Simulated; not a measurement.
# CoS4SnCu2, r2SCAN +U: a self-consistent calculation at fixed positions

Program: an electronic-structure code (development build), plane waves with its own PAW datasets. The cell is a known structure type with other elements put in, at an estimated volume. It was generated, and needn't be a real material.

## Input

Lengths are in Å, energies in eV and positions fractional. Keys for the starting density, mixing and convergence are left out.

```yaml
crystal:
  lattice:
    - [0.0, 5.427253, 0.0]
    - [5.427253, 0.0, 0.0]
    - [2.713626, 2.713626, -5.41739]
  atoms:
    - { symbol: Co, position: [0.0, 0.0, 0.0] }
    - { symbol: S, position: [0.3702, 0.3702, 0.7384] }
    - { symbol: S, position: [0.6298, 0.1086, 0.2616] }
    - { symbol: S, position: [0.8914, 0.8914, 0.7384] }
    - { symbol: S, position: [0.1086, 0.6298, 0.2616] }
    - { symbol: Sn, position: [0.5, 0.5, 0.0] }
    - { symbol: Cu, position: [0.75, 0.25, 0.5] }
    - { symbol: Cu, position: [0.25, 0.75, 0.5] }
kpoints:
  mp_grid: { grid: [4, 4, 4], shift: [0.0, 0.0, 0.0] }
magnetization:
  spin_polarized: false
scf:
  occupations: { method: fermi_dirac, width: 0.0667 }
  lower_state_search: "off"
hamiltonian:
  pseudopotentials: { kind: paw }
  xc: r2scan
  hubbard:
    projectors: all-electron-ortho-atomic
    sites:
      - { species: Co, l: d, u_eff: 6.43 }
      - { species: Cu, l: d, u_eff: 2.06 }
basis:
  ecutwfc: 500
```

## Result

- Free energy: -28053.4257 eV per cell, -3506.6782 eV per atom (its zero depends on the PAW datasets)
- Energy extrapolated to zero smearing: -28053.3838 eV per cell
- Valence electrons: 93
- k-points at the start of the run: 13
- Spin: not polarised

Electrons near each atom are the smooth valence density's integral over a sphere (radii in Å: Co 1.39, S 1.32, Sn 1.40, Cu 1.40). The spheres may overlap, only waves up to 11 Å⁻¹ are summed, and the values aren't ionic charges.

| Atom | Electrons |
|---|---|
| Co 1 | 16.54 |
| S 2 | 5.44 |
| S 3 | 5.44 |
| S 4 | 5.44 |
| S 5 | 5.44 |
| Sn 6 | 12.27 |
| Cu 7 | 18.75 |
| Cu 8 | 18.75 |

Eigenvalues of the Hubbard occupation matrices (for one spin):

- Co 1 3d: 0.47 0.47 0.97 0.98 0.99
- Cu 7 3d: 0.97 0.98 0.98 0.98 0.99
- Cu 8 3d: 0.97 0.98 0.98 0.98 0.99

Long-wave Fourier components of the smooth valence density, as its integral over the cell times exp(-iG·r), in electrons:

| h k l | d, Å | Re | Im |
|---|---|---|---|
| 0 0 1 | 5.417 | -9.37 | 0.00 |
| 0 1 0 | 4.853 | 4.87 | 0.00 |
| 0 1 1 | 4.853 | 4.87 | 0.00 |
| 1 0 0 | 4.853 | 4.87 | 0.00 |
| 1 0 1 | 4.853 | 4.87 | 0.00 |
| 1 1 1 | 3.838 | -8.49 | 0.00 |
| 1 -1 0 | 3.838 | -8.49 | 0.00 |
| 1 1 0 | 3.131 | 50.9 | 11.2 |
| 1 -1 1 | 3.131 | 50.9 | 11.2 |
| 1 -1 -1 | 3.131 | 50.9 | -11.2 |
| 1 1 2 | 3.131 | 50.9 | -11.2 |
| 0 1 2 | 3.007 | 4.05 | 0.00 |
| 0 1 -1 | 3.007 | 4.05 | 0.00 |
| 1 0 2 | 3.007 | 4.05 | 0.00 |

A later search on this cell and these settings reached a state 127 meV per atom lower, so the state above isn't the ground state.
